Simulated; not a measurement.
# CH4, PBE: a self-consistent calculation at fixed positions

Program: an electronic-structure code (development build), plane waves with its own PAW datasets. The system is an isolated atom, molecule or cluster in a periodic box.

## Input

Lengths are in Å, energies in eV and positions fractional. Keys for the starting density, mixing and convergence are left out.

```yaml
crystal:
  lattice:
    - [12.782391, 0.0, 0.0]
    - [0.0, 12.843719, 0.0]
    - [0.0, 0.0, 13.007769]
  atoms:
    - { symbol: C, position: [0.475074646, 0.509611285, 0.49394844] }
    - { symbol: H, position: [0.560627797, 0.497154188, 0.485649655] }
    - { symbol: H, position: [0.453712445, 0.562725783, 0.43175945] }
    - { symbol: H, position: [0.439372203, 0.437274217, 0.493349879] }
    - { symbol: H, position: [0.465310602, 0.549378877, 0.56824055] }
kpoints:
  mp_grid: { grid: [1, 1, 1], shift: [0.0, 0.0, 0.0] }
magnetization:
  spin_polarized: false
scf:
  occupations: { method: fermi_dirac, width: 0.0109 }
  lower_state_search: "off"
hamiltonian:
  pseudopotentials: { kind: paw }
  xc: pbe
basis:
  ecutwfc: 420
```

## Result

- Free energy: -315.6051 eV per cell, -63.1210 eV per atom (its zero depends on the PAW datasets)
- Energy extrapolated to zero smearing: -315.6051 eV per cell
- Valence electrons: 8
- k-points at the start of the run: 1
- Spin: not polarised

Electrons near each atom are the smooth valence density's integral over a sphere (radii in Å: C 1.06, H 0.66). The spheres may overlap, only waves up to 11 Å⁻¹ are summed, and the values aren't ionic charges.

| Atom | Electrons |
|---|---|
| C 1 | 4.63 |
| H 2 | 0.85 |
| H 3 | 0.87 |
| H 4 | 0.94 |
| H 5 | 0.86 |

Long-wave Fourier components of the smooth valence density, as its integral over the cell times exp(-iG·r), in electrons:

| h k l | d, Å | Re | Im |
|---|---|---|---|
| 0 0 1 | 13.008 | -7.62 | -0.28 |
| 0 1 0 | 12.844 | -7.60 | 0.52 |
| 1 0 0 | 12.782 | -7.53 | -1.10 |
| 0 1 1 | 9.139 | 7.26 | -0.19 |
| 0 1 -1 | 9.139 | 7.22 | -0.71 |
| 1 0 1 | 9.117 | 7.14 | 1.28 |
| 1 0 -1 | 9.117 | 7.21 | 0.78 |
| 1 1 0 | 9.060 | 7.24 | 0.52 |
| 1 -1 0 | 9.060 | 7.08 | 1.52 |
| 1 1 1 | 7.434 | -6.87 | -0.76 |
| 1 1 -1 | 7.434 | -6.89 | -0.27 |
| 1 -1 1 | 7.434 | -6.72 | -1.61 |
| 1 -1 -1 | 7.434 | -6.81 | -1.17 |
| 0 0 2 | 6.504 | 6.58 | 0.51 |

This state isn't known to be the ground state.
